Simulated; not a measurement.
# Tm2Cs2Se6Zn2, PBE: a self-consistent calculation at fixed positions

Program: an electronic-structure code (development build), plane waves with its own PAW datasets. The cell is strained, with displaced atoms. It was generated, and needn't be a real material.

## Input

Lengths are in Å, energies in eV and positions fractional. Keys for the starting density, mixing and convergence are left out.

```yaml
crystal:
  lattice:
    - [4.165416, 0.005413, -0.006292]
    - [2.072271, -7.974974, -0.024916]
    - [0.016586, -0.029764, -11.011426]
  atoms:
    - { symbol: Tm, position: [0.984742, 0.001096, 0.002121] }
    - { symbol: Tm, position: [0.989408, 0.9946, 0.498831] }
    - { symbol: Cs, position: [0.752977, 0.509323, 0.7536] }
    - { symbol: Cs, position: [0.26002, 0.491967, 0.254293] }
    - { symbol: Se, position: [0.375528, 0.240131, 0.948483] }
    - { symbol: Se, position: [0.610698, 0.768094, 0.439983] }
    - { symbol: Se, position: [0.612499, 0.763471, 0.049944] }
    - { symbol: Se, position: [0.370838, 0.234571, 0.561781] }
    - { symbol: Se, position: [0.054584, 0.885542, 0.748835] }
    - { symbol: Se, position: [0.954774, 0.09996, 0.2607] }
    - { symbol: Zn, position: [0.4632, 0.078564, 0.760722] }
    - { symbol: Zn, position: [0.534463, 0.921892, 0.251539] }
kpoints:
  mp_grid: { grid: [5, 3, 2], shift: [0.5, 0.5, 0.0] }
magnetization:
  spin_polarized: false
scf:
  occupations: { method: fermi_dirac }
  lower_state_search: "off"
hamiltonian:
  pseudopotentials: { kind: paw }
  xc: pbe
basis:
  ecutwfc: 420
```

## Result

- Free energy: -76632.2183 eV per cell, -6386.0182 eV per atom (its zero depends on the PAW datasets)
- Energy extrapolated to zero smearing: -76631.7727 eV per cell
- Valence electrons: 184
- k-points at the start of the run: 16
- Spin: not polarised

Electrons near each atom are the smooth valence density's integral over a sphere (radii in Å: Tm 1.40, Cs 1.40, Se 1.40, Zn 1.40). The spheres may overlap, only waves up to 11 Å⁻¹ are summed, and the values aren't ionic charges.

| Atom | Electrons |
|---|---|
| Tm 1 | 20.77 |
| Tm 2 | 20.82 |
| Cs 3 | 6.69 |
| Cs 4 | 6.69 |
| Se 5 | 15.05 |
| Se 6 | 15.09 |
| Se 7 | 15.01 |
| Se 8 | 15.01 |
| Se 9 | 15.07 |
| Se 10 | 15.14 |
| Zn 11 | 11.26 |
| Zn 12 | 11.31 |

Long-wave Fourier components of the smooth valence density, as its integral over the cell times exp(-iG·r), in electrons:

| h k l | d, Å | Re | Im |
|---|---|---|---|
| 0 0 1 | 11.011 | 0.15 | -0.12 |
| 0 1 0 | 7.978 | 76.6 | 1.64 |
| 0 1 1 | 6.477 | 10.3 | -2.15 |
| 0 1 -1 | 6.444 | -12.5 | 0.73 |
| 0 0 2 | 5.506 | 21.7 | 3.69 |
| 0 1 2 | 4.543 | 12.8 | 1.63 |
| 0 1 -2 | 4.520 | 14.4 | -2.13 |
| 1 0 0 | 4.033 | 3.96 | 0.31 |
| 1 1 0 | 4.028 | 3.06 | 2.26 |
| 0 2 0 | 3.989 | 11.2 | 2.38 |
| 1 0 1 | 3.789 | 12.8 | 0.91 |
| 1 1 1 | 3.788 | -17.6 | -1.06 |
| 1 0 -1 | 3.785 | -16.8 | 0.44 |
| 1 1 -1 | 3.777 | 15.2 | 1.96 |

This state isn't known to be the ground state.
